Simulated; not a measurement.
# O2, PBE: a self-consistent calculation at fixed positions

Program: an electronic-structure code (development build), plane waves with its own PAW datasets. The system is an isolated atom, molecule or cluster in a periodic box.

## Input

Lengths are in Å, energies in eV and positions fractional. Keys for the starting density, mixing and convergence are left out.

```yaml
crystal:
  lattice:
    - [8.636314, 0.0, 0.0]
    - [0.0, 5.913642, 0.0]
    - [0.0, 0.0, 7.531212]
  atoms:
    - { symbol: O, position: [0.217502, 0.575714, 0.72226] }
    - { symbol: O, position: [0.086575, 0.513689, 0.821523] }
kpoints:
  mp_grid: { grid: [1, 1, 1], shift: [0.0, 0.0, 0.0] }
magnetization:
  spin_polarized: false
scf:
  occupations: { method: fermi_dirac }
  lower_state_search: "off"
hamiltonian:
  pseudopotentials: { kind: paw }
  xc: pbe
basis:
  ecutwfc: 420
```

## Result

- Free energy: -1128.2754 eV per cell, -564.1377 eV per atom (its zero depends on the PAW datasets)
- Energy extrapolated to zero smearing: -1128.1368 eV per cell
- Valence electrons: 12
- k-points at the start of the run: 1
- Spin: not polarised

Electrons near each atom are the smooth valence density's integral over a sphere (radii in Å: O 0.95). The spheres may overlap, only waves up to 11 Å⁻¹ are summed, and the values aren't ionic charges.

| Atom | Electrons |
|---|---|
| O 1 | 5.41 |
| O 2 | 5.41 |

Long-wave Fourier components of the smooth valence density, as its integral over the cell times exp(-iG·r), in electrons:

| h k l | d, Å | Re | Im |
|---|---|---|---|
| 1 0 0 | 8.636 | 6.06 | -8.57 |
| 0 0 1 | 7.531 | 1.47 | 10.6 |
| 0 1 0 | 5.914 | -10.2 | 2.96 |
| 1 0 1 | 5.676 | 9.52 | 4.93 |
| 1 0 -1 | 5.676 | -5.90 | -5.53 |
| 1 1 0 | 4.879 | -2.81 | 8.07 |
| 1 -1 0 | 4.879 | -7.93 | 6.34 |
| 0 1 1 | 4.651 | -4.14 | -9.30 |
| 0 1 -1 | 4.651 | 1.28 | 8.87 |
| 2 0 0 | 4.318 | -2.27 | -6.41 |
| 1 1 1 | 4.095 | -9.20 | -1.84 |
| 1 1 -1 | 4.095 | 5.30 | 2.70 |
| 1 -1 1 | 4.095 | -7.08 | -6.72 |
| 1 -1 -1 | 4.095 | 4.33 | 7.28 |

This state isn't known to be the ground state.
